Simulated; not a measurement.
# Co2As2, PBE +U: a self-consistent calculation at fixed positions

Program: an electronic-structure code (development build), plane waves with its own PAW datasets. The cell is a known structure type with other elements put in, at an estimated volume. It was generated, and needn't be a real material.

## Input

Lengths are in Å, energies in eV and positions fractional. Keys for the starting density, mixing and convergence are left out.

```yaml
crystal:
  lattice:
    - [2.7170112, 2.7170112, 0.0]
    - [-2.7170112, 2.7170112, 0.0]
    - [0.0, 0.0, 5.43402241]
  symmetry: { detect: false, time_reversal: true }
  atoms:
    - { symbol: Co, position: [0.0, 0.0, 0.0], spin: 4.0 }
    - { symbol: Co, position: [0.5, 0.5, 0.5], spin: 4.0 }
    - { symbol: As, position: [0.5, 0.0, 0.25] }
    - { symbol: As, position: [0.0, 0.5, 0.75] }
kpoints:
  mp_grid: { grid: [5, 5, 4], shift: [0.5, 0.5, 0.0] }
magnetization:
  spin_polarized: true
scf:
  occupations: { method: fermi_dirac }
hamiltonian:
  pseudopotentials: { kind: paw }
  xc: pbe
  hubbard:
    projectors: all-electron-ortho-atomic
    sites: [{ species: Co, l: d, u_eff: 3.82 }]
basis:
  ecutwfc: 420
```

## Result

- Free energy: -19959.1626 eV per cell, -4989.7906 eV per atom (its zero depends on the PAW datasets)
- Energy extrapolated to zero smearing: -19959.1312 eV per cell
- Valence electrons: 64
- k-points at the start of the run: 51
- Spin: collinear
- Total spin moment of the cell: about 2.6 μB

Electrons near each atom are the smooth valence density's integral over a sphere (radii in Å: Co 1.39, As 1.40). The spheres may overlap, only waves up to 11 Å⁻¹ are summed, and the values aren't ionic charges. The spin moments are the program's own, from other spheres that don't overlap.

| Atom | Electrons | Spin moment, μB |
|---|---|---|
| Co 1 | 16.64 | 1.61 |
| Co 2 | 16.64 | 1.61 |
| As 3 | 14.17 | -0.20 |
| As 4 | 14.17 | -0.20 |

Long-wave Fourier components of the smooth valence density, as the integral over the cell of the density times exp(-iG·r), in electrons:

| h k l | d, Å | Re | Im |
|---|---|---|---|
| 0 1 1 | 3.137 | 25.7 | -20.7 |
| 0 1 -1 | 3.137 | 25.7 | 20.6 |
| 1 0 1 | 3.137 | 25.7 | 20.6 |
| 1 0 -1 | 3.137 | 25.7 | -20.7 |
| 0 0 2 | 2.717 | 5.13 | 0.00 |
| 1 1 0 | 2.717 | 5.12 | -0.07 |
| 1 -1 0 | 2.717 | 5.14 | 0.00 |
| 1 1 2 | 1.921 | 32.2 | 0.01 |
| 1 1 -2 | 1.921 | 32.2 | 0.01 |
| 1 -1 2 | 1.921 | 32.2 | 0.00 |
| 1 -1 -2 | 1.921 | 32.3 | 0.00 |
| 0 2 0 | 1.921 | 32.2 | 0.01 |
| 2 0 0 | 1.921 | 32.2 | 0.01 |
| 0 1 3 | 1.638 | 15.8 | 11.4 |

This state isn't known to be the ground state.
